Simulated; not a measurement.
# HoSi2Mn2, r2SCAN: a self-consistent calculation at fixed positions

Program: an electronic-structure code (development build), plane waves with its own PAW datasets. The cell is disordered. It was generated, and needn't be a real material.

## Input

Lengths are in Å, energies in eV and positions fractional. Keys for the starting density, mixing and convergence are left out.

```yaml
crystal:
  lattice:
    - [4.425835, -0.411739, 0.046861]
    - [-0.31013, 4.51396, 0.539455]
    - [0.073362, -0.198225, 4.350686]
  atoms:
    - { symbol: Ho, position: [0.820259, 0.519461, 0.919623] }
    - { symbol: Si, position: [0.161722, 0.075569, 0.871903] }
    - { symbol: Si, position: [0.349528, 0.673377, 0.587725] }
    - { symbol: Mn, position: [0.826236, 0.939528, 0.387397] }
    - { symbol: Mn, position: [0.367392, 0.214335, 0.356783] }
kpoints:
  mp_grid: { grid: [4, 4, 4], shift: [0.0, 0.0, 0.5] }
magnetization:
  spin_polarized: false
scf:
  occupations: { method: gaussian, width: 0.0128 }
  lower_state_search: standard
hamiltonian:
  pseudopotentials: { kind: paw }
  xc: r2scan
basis:
  ecutwfc: 500
```

## Result

- Free energy: -20411.3349 eV per cell, -4082.2670 eV per atom (its zero depends on the PAW datasets)
- Energy extrapolated to zero smearing: -20411.3343 eV per cell
- Valence electrons: 59
- k-points at the start of the run: 32
- Spin: not polarised

Electrons near each atom are the smooth valence density's integral over a sphere (radii in Å: Ho 1.40, Si 1.40, Mn 1.40). The spheres may overlap, only waves up to 11 Å⁻¹ are summed, and the values aren't ionic charges.

| Atom | Electrons |
|---|---|
| Ho 1 | 19.11 |
| Si 2 | 3.53 |
| Si 3 | 3.56 |
| Mn 4 | 14.53 |
| Mn 5 | 14.73 |

Long-wave Fourier components of the smooth valence density, as the integral over the cell of the density times exp(-iG·r), in electrons:

| h k l | d, Å | Re | Im |
|---|---|---|---|
| 0 1 0 | 4.486 | -1.20 | -4.54 |
| 1 0 0 | 4.385 | 4.33 | 13.2 |
| 0 0 1 | 4.340 | -3.06 | -7.06 |
| 1 -1 0 | 3.423 | 10.9 | -15.2 |
| 0 1 1 | 3.248 | -27.0 | -11.2 |
| 1 0 1 | 3.154 | 2.14 | 14.3 |
| 1 0 -1 | 3.020 | 11.7 | 3.30 |
| 0 1 -1 | 3.004 | -13.0 | 17.9 |
| 1 1 0 | 2.910 | -14.0 | 2.90 |
| 1 -1 -1 | 2.722 | -15.4 | -0.42 |
| 1 -1 1 | 2.655 | -8.15 | -21.5 |
| 1 1 1 | 2.511 | 13.0 | -15.8 |
| 1 1 -1 | 2.333 | -14.9 | -20.0 |
| 0 2 0 | 2.243 | 8.83 | -0.91 |

This state isn't known to be the ground state. Spin polarisation was switched off, and a magnetic state may lie much lower.
